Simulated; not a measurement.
# B3NaBa4N6, r2SCAN: a self-consistent calculation at fixed positions

Program: an electronic-structure code (development build), plane waves with its own PAW datasets. The cell is a slab in vacuum. It was generated, and needn't be a real material.

## Input

Lengths are in Å, energies in eV and positions fractional. Keys for the starting density, mixing and convergence are left out.

```yaml
crystal:
  lattice:
    - [6.77591, 0.0, 0.0]
    - [-2.279929, -6.367684, 0.0]
    - [0.0, 0.0, 17.404044]
  atoms:
    - { symbol: B, position: [0.171118, 0.830216, 0.104096] }
    - { symbol: B, position: [0.665791, 0.339937, 0.105199] }
    - { symbol: B, position: [0.904466, 0.07809, 0.262522] }
    - { symbol: Na, position: [0.416657, 0.583874, 0.263513] }
    - { symbol: Ba, position: [0.156759, 0.321504, 0.107088] }
    - { symbol: Ba, position: [0.40906, 0.079644, 0.264357] }
    - { symbol: Ba, position: [0.664744, 0.835805, 0.107768] }
    - { symbol: Ba, position: [0.915217, 0.586002, 0.265887] }
    - { symbol: "N", position: [0.082498, 0.917109, 0.053295] }
    - { symbol: "N", position: [0.756413, 0.245705, 0.056041] }
    - { symbol: "N", position: [0.253751, 0.748067, 0.159023] }
    - { symbol: "N", position: [0.582036, 0.419536, 0.157789] }
    - { symbol: "N", position: [0.747844, 0.91563, 0.266571] }
    - { symbol: "N", position: [0.090262, 0.252853, 0.264357] }
kpoints:
  mp_grid: { grid: [3, 3, 1], shift: [0.5, 0.0, 0.0] }
magnetization:
  spin_polarized: false
scf:
  occupations: { method: cold, width: 0.0119 }
  lower_state_search: "off"
hamiltonian:
  pseudopotentials: { kind: paw }
  xc: r2scan
basis:
  ecutwfc: 500
```

## Result

- Free energy: -28135.0053 eV per cell, -2009.6432 eV per atom (its zero depends on the PAW datasets)
- Energy extrapolated to zero smearing: -28135.0053 eV per cell
- Valence electrons: 88
- k-points at the start of the run: 5
- Spin: not polarised

Electrons near each atom are the smooth valence density's integral over a sphere (radii in Å: B 1.15, Na 1.40, Ba 1.40, N 1.02). The spheres may overlap, only waves up to 11 Å⁻¹ are summed, and the values aren't ionic charges.

| Atom | Electrons |
|---|---|
| B 1 | 4.58 |
| B 2 | 4.63 |
| B 3 | 4.55 |
| Na 4 | 8.30 |
| Ba 5 | 7.39 |
| Ba 6 | 7.38 |
| Ba 7 | 7.38 |
| Ba 8 | 7.37 |
| N 9 | 5.01 |
| N 10 | 5.00 |
| N 11 | 5.12 |
| N 12 | 5.16 |
| N 13 | 5.20 |
| N 14 | 4.99 |

Long-wave Fourier components of the smooth valence density, as its integral over the cell times exp(-iG·r), in electrons:

| h k l | d, Å | Re | Im |
|---|---|---|---|
| 0 0 1 | 17.404 | 31.0 | -67.9 |
| 0 0 2 | 8.702 | -28.7 | -30.3 |
| 1 0 0 | 6.379 | -0.26 | -0.46 |
| 0 1 0 | 6.368 | 0.09 | 0.43 |
| 1 0 1 | 5.990 | 0.29 | 3.95 |
| 1 0 -1 | 5.990 | 3.88 | -1.81 |
| 0 1 1 | 5.980 | 4.05 | 1.22 |
| 0 1 -1 | 5.980 | 0.39 | -3.82 |
| 0 0 3 | 5.801 | -3.41 | 6.38 |
| 1 -1 0 | 5.535 | 3.22 | 5.50 |
| 1 -1 1 | 5.275 | 5.48 | -3.88 |
| 1 -1 -1 | 5.275 | -6.36 | 3.14 |
| 1 0 2 | 5.145 | 5.73 | 4.71 |
| 1 0 -2 | 5.145 | 6.83 | 2.52 |

This state isn't known to be the ground state.
